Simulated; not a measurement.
# B2Fe2O6, a composed functional: a self-consistent calculation at fixed positions

Program: an electronic-structure code (development build), plane waves with its own PAW datasets. The cell matches entry 1511131 of the Crystallography Open Database, at 1.015 times its volume per atom.

## Input

Lengths are in Å, energies in eV and positions fractional. Keys for the starting density, mixing and convergence are left out.

```yaml
crystal:
  lattice:
    - [2.3243117, 1.34194081, 4.85462595]
    - [-2.3243117, 1.34194081, 4.85462595]
    - [0.0, -2.68388161, 4.85462595]
  atoms:
    - { symbol: B, position: [0.25, 0.25, 0.25] }
    - { symbol: B, position: [0.75, 0.75, 0.75] }
    - { symbol: Fe, position: [0.0, 0.0, 0.0] }
    - { symbol: Fe, position: [0.5, 0.5, 0.5] }
    - { symbol: O, position: [0.5481, 0.9519, 0.25] }
    - { symbol: O, position: [0.25, 0.5481, 0.9519] }
    - { symbol: O, position: [0.9519, 0.25, 0.5481] }
    - { symbol: O, position: [0.4519, 0.0481, 0.75] }
    - { symbol: O, position: [0.75, 0.4519, 0.0481] }
    - { symbol: O, position: [0.0481, 0.75, 0.4519] }
kpoints:
  mp_grid: { grid: [5, 5, 5], shift: [0.0, 0.0, 0.0] }
magnetization:
  spin_polarized: false
scf:
  occupations: { method: fermi_dirac }
  lower_state_search: "off"
hamiltonian:
  pseudopotentials: { kind: paw }
  xc: { exchange: { rpw86: 0.69, b88: 0.31 }, correlation: pbe }
basis:
  ecutwfc: 420
```

## Result

- Free energy: -12748.6464 eV per cell, -1274.8646 eV per atom (its zero depends on the PAW datasets)
- Energy extrapolated to zero smearing: -12748.4857 eV per cell
- Valence electrons: 74
- k-points at the start of the run: 19
- Spin: not polarised

Electrons near each atom are the smooth valence density's integral over a sphere (radii in Å: B 1.15, Fe 1.40, O 0.95). The spheres may overlap, only waves up to 11 Å⁻¹ are summed, and the values aren't ionic charges.

| Atom | Electrons |
|---|---|
| B 1 | 5.17 |
| B 2 | 5.17 |
| Fe 3 | 15.83 |
| Fe 4 | 15.83 |
| O 5 | 5.83 |
| O 6 | 5.83 |
| O 7 | 5.83 |
| O 8 | 5.83 |
| O 9 | 5.83 |
| O 10 | 5.83 |

Long-wave Fourier components of the smooth valence density, as its integral over the cell times exp(-iG·r), in electrons:

| h k l | d, Å | Re | Im |
|---|---|---|---|
| 1 0 1 | 3.523 | 17.6 | 0.00 |
| 0 1 1 | 3.523 | 17.6 | 0.00 |
| 1 1 0 | 3.523 | 17.6 | 0.00 |
| 1 1 2 | 2.700 | 26.5 | 0.00 |
| 2 1 1 | 2.700 | 26.5 | 0.00 |
| 1 2 1 | 2.700 | 26.5 | 0.00 |
| 2 2 2 | 2.427 | -4.62 | 0.00 |
| 0 1 -1 | 2.324 | 10.2 | 0.00 |
| 1 0 -1 | 2.324 | 10.2 | 0.00 |
| 1 -1 0 | 2.324 | 10.2 | 0.00 |
| 0 1 2 | 2.096 | -15.9 | 0.00 |
| 1 0 2 | 2.096 | 15.9 | 0.00 |
| 2 0 1 | 2.096 | -15.9 | 0.00 |
| 2 1 0 | 2.096 | 15.9 | 0.00 |

This state isn't known to be the ground state.
